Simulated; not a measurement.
# IrSi3Te, a composed functional: a self-consistent calculation at fixed positions

Program: an electronic-structure code (development build), plane waves with its own PAW datasets. The cell is a known structure type with other elements put in, then strained and with its atoms displaced. It was generated, and needn't be a real material.

## Input

Lengths are in Å, energies in eV and positions fractional. Keys for the starting density, mixing and convergence are left out.

```yaml
crystal:
  lattice:
    - [-0.004115, 4.207167, -0.003926]
    - [4.10478, -0.004115, 0.028252]
    - [2.017878, 2.106035, -4.886419]
  atoms:
    - { symbol: Ir, position: [0.983201, 0.971878, 0.019779] }
    - { symbol: Si, position: [0.741962, 0.703316, 0.49008] }
    - { symbol: Si, position: [0.542032, 0.084737, 0.752805] }
    - { symbol: Si, position: [0.115937, 0.63037, 0.76881] }
    - { symbol: Te, position: [0.323814, 0.337972, 0.342862] }
kpoints:
  mp_grid: { grid: [3, 3, 3], shift: [0, 0, 0] }
magnetization:
  spin_polarized: false
scf:
  occupations: { method: fermi_dirac }
hamiltonian:
  pseudopotentials: { kind: paw }
  xc:
    exchange: hjs_pbesol
    correlation: pbesol
    exx: { coeff: 0.35, omega: 0.252 }
basis:
  ecutwfc: 420
```

## Result

The hybrid ran on the mesh above. Its free energy and density were then corrected to a 5×5×4 mesh, by adding the change that a PBEsol run showed between the two meshes.

- Free energy: -20670.4056 eV per cell, -4134.0811 eV per atom (its zero depends on the PAW datasets)
- Valence electrons: 45
- k-points at the start of the run: 14
- Spin: not polarised

Electrons near each atom are the smooth valence density's integral over a sphere (radii in Å: Ir 1.40, Si 1.40, Te 1.40). The spheres may overlap, only waves up to 11 Å⁻¹ are summed, and the values aren't ionic charges.

| Atom | Electrons |
|---|---|
| Ir 1 | 16.44 |
| Si 2 | 3.78 |
| Si 3 | 3.82 |
| Si 4 | 3.74 |
| Te 5 | 14.04 |

Long-wave Fourier components of the smooth valence density, as its integral over the cell times exp(-iG·r), in electrons:

| h k l | d, Å | Re | Im |
|---|---|---|---|
| 0 0 1 | 4.898 | 4.55 | -7.54 |
| 1 0 1 | 3.868 | 7.69 | 7.10 |
| 1 0 0 | 3.863 | 6.64 | -7.71 |
| 0 1 0 | 3.804 | 5.87 | -5.24 |
| 0 1 1 | 3.768 | 7.48 | 9.48 |
| 1 -1 0 | 2.941 | 17.9 | -0.60 |
| 1 1 1 | 2.935 | 18.0 | 1.07 |
| 1 0 2 | 2.582 | 16.6 | -0.71 |
| 1 0 -1 | 2.577 | 16.1 | 2.29 |
| 0 1 -1 | 2.572 | 16.4 | 2.10 |
| 0 1 2 | 2.539 | 15.7 | -1.35 |
| 1 -1 1 | 2.534 | 3.93 | -9.59 |
| 1 1 0 | 2.527 | 2.91 | 9.65 |
| 1 -1 -1 | 2.509 | 2.52 | 7.53 |

This state isn't known to be the ground state.
